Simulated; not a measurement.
# Sn2O4, LDA: a self-consistent calculation at fixed positions

Program: an electronic-structure code (development build), plane waves with its own PAW datasets. The cell matches entry 1000062 of the Crystallography Open Database, at 1.019 times its volume per atom.

## Input

Lengths are in Å, energies in eV and positions fractional. Keys for the starting density, mixing and convergence are left out.

```yaml
crystal:
  lattice:
    - [4.76806788, 0.0, 0.0]
    - [0.0, 4.76806788, 0.0]
    - [0.0, 0.0, 3.20672189]
  atoms:
    - { symbol: Sn, position: [0.0, 0.0, 0.0] }
    - { symbol: Sn, position: [0.5, 0.5, 0.5] }
    - { symbol: O, position: [0.3071, 0.3071, 0.0] }
    - { symbol: O, position: [0.1929, 0.8071, 0.5] }
    - { symbol: O, position: [0.6929, 0.6929, 0.0] }
    - { symbol: O, position: [0.8071, 0.1929, 0.5] }
kpoints:
  mp_grid: { grid: [4, 4, 6], shift: [0.0, 0.0, 0.5] }
magnetization:
  spin_polarized: false
scf:
  occupations: { method: cold, width: 0.0292 }
  lower_state_search: "off"
hamiltonian:
  pseudopotentials: { kind: paw }
  xc: lda
basis:
  ecutwfc: 420
```

## Result

- Free energy: -13980.3360 eV per cell, -2330.0560 eV per atom (its zero depends on the PAW datasets)
- Energy extrapolated to zero smearing: -13980.3360 eV per cell
- Valence electrons: 52
- k-points at the start of the run: 18
- Spin: not polarised

Electrons near each atom are the smooth valence density's integral over a sphere (radii in Å: Sn 1.40, O 0.95). The spheres may overlap, only waves up to 11 Å⁻¹ are summed, and the values aren't ionic charges.

| Atom | Electrons |
|---|---|
| Sn 1 | 12.72 |
| Sn 2 | 12.72 |
| O 3 | 5.73 |
| O 4 | 5.73 |
| O 5 | 5.73 |
| O 6 | 5.73 |

Long-wave Fourier components of the smooth valence density, as its integral over the cell times exp(-iG·r), in electrons:

| h k l | d, Å | Re | Im |
|---|---|---|---|
| 1 1 0 | 3.372 | 19.8 | 0.00 |
| 1 -1 0 | 3.372 | 19.8 | 0.00 |
| 0 1 1 | 2.661 | 8.71 | 0.00 |
| 0 1 -1 | 2.661 | 8.71 | 0.00 |
| 1 0 1 | 2.661 | 8.71 | 0.00 |
| 1 0 -1 | 2.661 | 8.71 | 0.00 |
| 0 2 0 | 2.384 | 1.98 | 0.00 |
| 2 0 0 | 2.384 | 1.98 | 0.00 |
| 1 1 1 | 2.324 | -12.8 | 0.00 |
| 1 1 -1 | 2.324 | -12.8 | 0.00 |
| 1 -1 1 | 2.324 | 12.8 | 0.00 |
| 1 -1 -1 | 2.324 | 12.8 | 0.00 |
| 1 2 0 | 2.132 | 8.10 | 0.00 |
| 1 -2 0 | 2.132 | -8.10 | 0.00 |

This state isn't known to be the ground state.
